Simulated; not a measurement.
# Ca10Sb6, r2SCAN: a self-consistent calculation at fixed positions

Program: an electronic-structure code (development build), plane waves with its own PAW datasets. The cell is a slab in vacuum. It was generated, and needn't be a real material.

## Input

Lengths are in Å, energies in eV and positions fractional. Keys for the starting density, mixing and convergence are left out.

```yaml
crystal:
  lattice:
    - [15.984885, 0.0, 0.0]
    - [0.013711, -7.030915, 0.0]
    - [0.0, 0.0, 20.66550071]
  atoms:
    - { symbol: Ca, position: [0.182048, 0.246707, 0.46761348] }
    - { symbol: Ca, position: [0.056473, 0.751823, 0.52560334] }
    - { symbol: Ca, position: [0.928037, 0.252239, 0.46834969] }
    - { symbol: Ca, position: [0.427441, 0.74838, 0.57673362] }
    - { symbol: Ca, position: [0.554747, 0.251485, 0.52339543] }
    - { symbol: Ca, position: [0.680086, 0.742655, 0.57764397] }
    - { symbol: Sb, position: [0.359469, 0.257407, 0.55030773] }
    - { symbol: Sb, position: [0.553607, 0.751719, 0.46025793] }
    - { symbol: Sb, position: [0.748133, 0.260824, 0.548958] }
    - { symbol: Sb, position: [0.250585, 0.756423, 0.49871456] }
    - { symbol: Sb, position: [0.062043, 0.250133, 0.58868647] }
    - { symbol: Sb, position: [0.862725, 0.756771, 0.49853381] }
    - { symbol: Ca, position: [0.390514, 0.002194, 0.41440828] }
    - { symbol: Ca, position: [0.723668, 0.492243, 0.41563531] }
    - { symbol: Ca, position: [0.724786, 0.004016, 0.41131353] }
    - { symbol: Ca, position: [0.389963, 0.497181, 0.4127698] }
kpoints:
  mp_grid: { grid: [2, 3, 1], shift: [0.0, 0.5, 0.0] }
magnetization:
  spin_polarized: false
scf:
  occupations: { method: fermi_dirac, width: 0.0556 }
  lower_state_search: "off"
hamiltonian:
  pseudopotentials: { kind: paw }
  xc: r2scan
efield:
  axis: 3
  dipole_correction: true
  amplitude: 0.211
basis:
  ecutwfc: 500
```

## Result

- Free energy: -57216.0848 eV per cell, -3576.0053 eV per atom (its zero depends on the PAW datasets)
- Energy extrapolated to zero smearing: -57216.0123 eV per cell
- Valence electrons: 190
- k-points at the start of the run: 4
- Spin: not polarised

Electrons near each atom are the smooth valence density's integral over a sphere (radii in Å: Ca 1.40, Sb 1.40). The spheres may overlap, only waves up to 11 Å⁻¹ are summed, and the values aren't ionic charges.

| Atom | Electrons |
|---|---|
| Ca 1 | 8.31 |
| Ca 2 | 8.27 |
| Ca 3 | 8.29 |
| Ca 4 | 8.30 |
| Ca 5 | 8.33 |
| Ca 6 | 8.28 |
| Sb 7 | 13.05 |
| Sb 8 | 13.18 |
| Sb 9 | 13.07 |
| Sb 10 | 13.08 |
| Sb 11 | 12.98 |
| Sb 12 | 13.07 |
| Ca 13 | 8.34 |
| Ca 14 | 8.34 |
| Ca 15 | 8.32 |
| Ca 16 | 8.33 |

Long-wave Fourier components of the smooth valence density, as its integral over the cell times exp(-iG·r), in electrons:

| h k l | d, Å | Re | Im |
|---|---|---|---|
| 0 0 1 | 20.666 | -174 | 0.87 |
| 1 0 0 | 15.985 | -18.2 | 5.60 |
| 1 0 1 | 12.644 | 19.2 | 4.02 |
| 1 0 -1 | 12.644 | 11.7 | -13.4 |
| 0 0 2 | 10.333 | 134 | -3.03 |
| 1 0 2 | 8.678 | -14.1 | -11.0 |
| 1 0 -2 | 8.678 | -2.30 | 15.8 |
| 2 0 0 | 7.992 | -12.5 | 9.74 |
| 2 0 1 | 7.454 | 18.2 | -2.69 |
| 2 0 -1 | 7.454 | 4.94 | -15.6 |
| 0 1 0 | 7.031 | -0.70 | -1.57 |
| 0 0 3 | 6.888 | -81.7 | 6.10 |
| 0 1 1 | 6.656 | 8.04 | -1.09 |
| 0 1 -1 | 6.656 | -6.76 | 0.65 |

This state isn't known to be the ground state.
